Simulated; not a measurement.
# Ge2Pt3Tm3, r2SCAN: a self-consistent calculation at fixed positions

Program: an electronic-structure code (development build), plane waves with its own PAW datasets. The cell is a crystal's, with a point defect. It was generated, and needn't be a real material.

## Input

Lengths are in Å, energies in eV and positions fractional. Keys for the starting density, mixing and convergence are left out.

```yaml
crystal:
  lattice:
    - [3.730531, 6.432208, 0.139285]
    - [-3.664628, 6.394159, 0.05955]
    - [0.039037, 0.056203, 3.685068]
  atoms:
    - { symbol: Ge, position: [0.273525, 0.997143, 0.535783] }
    - { symbol: Ge, position: [0.994533, 0.675324, 0.535363] }
    - { symbol: Pt, position: [0.358171, 0.318752, 0.477039] }
    - { symbol: Pt, position: [0.693465, 0.639244, 0.513371] }
    - { symbol: Tm, position: [0.38321, 0.620663, 0.005799] }
    - { symbol: Tm, position: [0.620884, 0.980352, 0.001761] }
    - { symbol: Tm, position: [0.988441, 0.443142, 0.987624] }
    - { symbol: Pt, position: [0.961582, 0.038278, 0.010718] }
kpoints:
  mp_grid: { grid: [3, 3, 5], shift: [0.0, 0.5, 0.5] }
magnetization:
  spin_polarized: false
scf:
  occupations: { method: fermi_dirac }
  lower_state_search: standard
hamiltonian:
  pseudopotentials: { kind: paw }
  xc: r2scan
basis:
  ecutwfc: 500
```

## Result

- Free energy: -84986.3320 eV per cell, -10623.2915 eV per atom (its zero depends on the PAW datasets)
- Energy extrapolated to zero smearing: -84985.8742 eV per cell
- Valence electrons: 151
- k-points at the start of the run: 23
- Spin: not polarised

Electrons near each atom are the smooth valence density's integral over a sphere (radii in Å: Ge 1.40, Pt 1.40, Tm 1.40). The spheres may overlap, only waves up to 11 Å⁻¹ are summed, and the values aren't ionic charges.

| Atom | Electrons |
|---|---|
| Ge 1 | 12.82 |
| Ge 2 | 13.32 |
| Pt 3 | 17.04 |
| Pt 4 | 17.23 |
| Tm 5 | 20.88 |
| Tm 6 | 20.97 |
| Tm 7 | 21.22 |
| Pt 8 | 16.85 |

Long-wave Fourier components of the smooth valence density, as its integral over the cell times exp(-iG·r), in electrons:

| h k l | d, Å | Re | Im |
|---|---|---|---|
| 1 0 0 | 6.432 | 1.05 | -3.78 |
| 1 1 0 | 6.411 | -21.6 | 2.21 |
| 0 1 0 | 6.378 | -8.38 | 15.0 |
| 2 1 0 | 3.716 | -3.71 | -26.8 |
| 1 -1 0 | 3.697 | 3.00 | 14.0 |
| 1 2 0 | 3.684 | 15.5 | 13.2 |
| 0 0 1 | 3.683 | 18.7 | 3.69 |
| 1 0 1 | 3.244 | 6.24 | 15.4 |
| 1 1 1 | 3.237 | 20.0 | -0.09 |
| 2 0 0 | 3.216 | 18.2 | 15.2 |
| 2 2 0 | 3.205 | 15.6 | -9.20 |
| 0 1 -1 | 3.194 | 10.7 | -2.01 |
| 0 2 0 | 3.189 | 33.7 | -17.2 |
| 0 1 1 | 3.185 | 3.51 | -2.80 |

This state isn't known to be the ground state.
